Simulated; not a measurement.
# Fe2Cr4O8, PBE +U: a self-consistent calculation at fixed positions

Program: an electronic-structure code (development build), plane waves with its own PAW datasets. The cell matches entry 9017077 of the Crystallography Open Database, at 0.995 times its volume per atom.

## Input

Lengths are in Å, energies in eV and positions fractional. Keys for the starting density, mixing and convergence are left out.

```yaml
crystal:
  lattice:
    - [1.43992467, 4.75277377, 0.0]
    - [1.43992467, -4.75277377, 0.0]
    - [0.0, 0.0, -9.73767752]
  atoms:
    - { symbol: Fe, position: [0.1128, 0.8872, 0.75], spin: 4.0 }
    - { symbol: Fe, position: [0.8872, 0.1128, 0.25], spin: 4.0 }
    - { symbol: Cr, position: [0.3686, 0.6314, 0.9286], spin: 3.0 }
    - { symbol: Cr, position: [0.6314, 0.3686, 0.4286], spin: 3.0 }
    - { symbol: Cr, position: [0.6314, 0.3686, 0.0714], spin: 3.0 }
    - { symbol: Cr, position: [0.3686, 0.6314, 0.5714], spin: 3.0 }
    - { symbol: O, position: [0.0, 0.0, 0.0] }
    - { symbol: O, position: [0.0, 0.0, 0.5] }
    - { symbol: O, position: [0.4656, 0.5344, 0.75] }
    - { symbol: O, position: [0.5344, 0.4656, 0.25] }
    - { symbol: O, position: [0.264, 0.736, 0.3891] }
    - { symbol: O, position: [0.736, 0.264, 0.8891] }
    - { symbol: O, position: [0.736, 0.264, 0.6109] }
    - { symbol: O, position: [0.264, 0.736, 0.1109] }
kpoints:
  mp_grid: { grid: [6, 6, 2], shift: [0.0, 0.0, 0.0] }
magnetization:
  spin_polarized: true
scf:
  occupations: { method: fermi_dirac }
  lower_state_search: full
hamiltonian:
  pseudopotentials: { kind: paw }
  xc: pbe
  hubbard:
    projectors: all-electron-ortho-atomic
    sites:
      - { species: Cr, l: d, u: 3.57, j: 0.87 }
      - { species: Fe, l: d, u: 7.62, j: 0.74 }
basis:
  ecutwfc: 420
```

## Result

- Free energy: -27005.6532 eV per cell, -1928.9752 eV per atom (its zero depends on the PAW datasets)
- Energy extrapolated to zero smearing: -27005.6532 eV per cell
- Valence electrons: 136
- k-points at the start of the run: 40 (the crystal's symmetry wasn't imposed)
- Spin: collinear
- Total spin moment of the cell: about 0.0 μB

Electrons near each atom are the smooth valence density's integral over a sphere (radii in Å: Fe 1.40, Cr 1.40, O 0.95). The spheres may overlap, only waves up to 11 Å⁻¹ are summed, and the values aren't ionic charges. The spin moments are the program's own, from other spheres that don't overlap.

| Atom | Electrons | Spin moment, μB |
|---|---|---|
| Fe 1 | 15.36 | 3.38 |
| Fe 2 | 15.36 | -3.38 |
| Cr 3 | 14.11 | -2.31 |
| Cr 4 | 14.11 | 2.31 |
| Cr 5 | 14.11 | 2.31 |
| Cr 6 | 14.11 | -2.31 |
| O 7 | 5.78 | 0.00 |
| O 8 | 5.79 | 0.00 |
| O 9 | 5.81 | 0.04 |
| O 10 | 5.81 | -0.04 |
| O 11 | 5.78 | 0.01 |
| O 12 | 5.78 | -0.01 |
| O 13 | 5.78 | -0.01 |
| O 14 | 5.78 | 0.01 |

Long-wave Fourier components of the smooth valence density, as the integral over the cell of the density times exp(-iG·r), in electrons:

| h k l | d, Å | Re | Im |
|---|---|---|---|
| 0 0 2 | 4.869 | 5.39 | 0.00 |
| 1 -1 0 | 4.753 | -0.17 | 0.00 |
| 1 -1 1 | 4.271 | 4.71 | 0.00 |
| 1 -1 -1 | 4.271 | -4.71 | 0.00 |
| 1 -1 2 | 3.401 | -8.21 | 0.00 |
| 1 -1 -2 | 3.401 | -8.21 | 0.00 |
| 0 1 0 | 2.756 | -8.57 | 0.00 |
| 1 0 0 | 2.756 | -8.57 | 0.00 |
| 1 -1 3 | 2.680 | -48.1 | 0.00 |
| 1 -1 -3 | 2.680 | 48.1 | 0.00 |
| 0 1 1 | 2.652 | -15.8 | 0.00 |
| 0 1 -1 | 2.652 | 15.8 | 0.00 |
| 1 0 1 | 2.652 | 15.8 | 0.00 |
| 1 0 -1 | 2.652 | -15.8 | 0.00 |

This state isn't known to be the ground state.
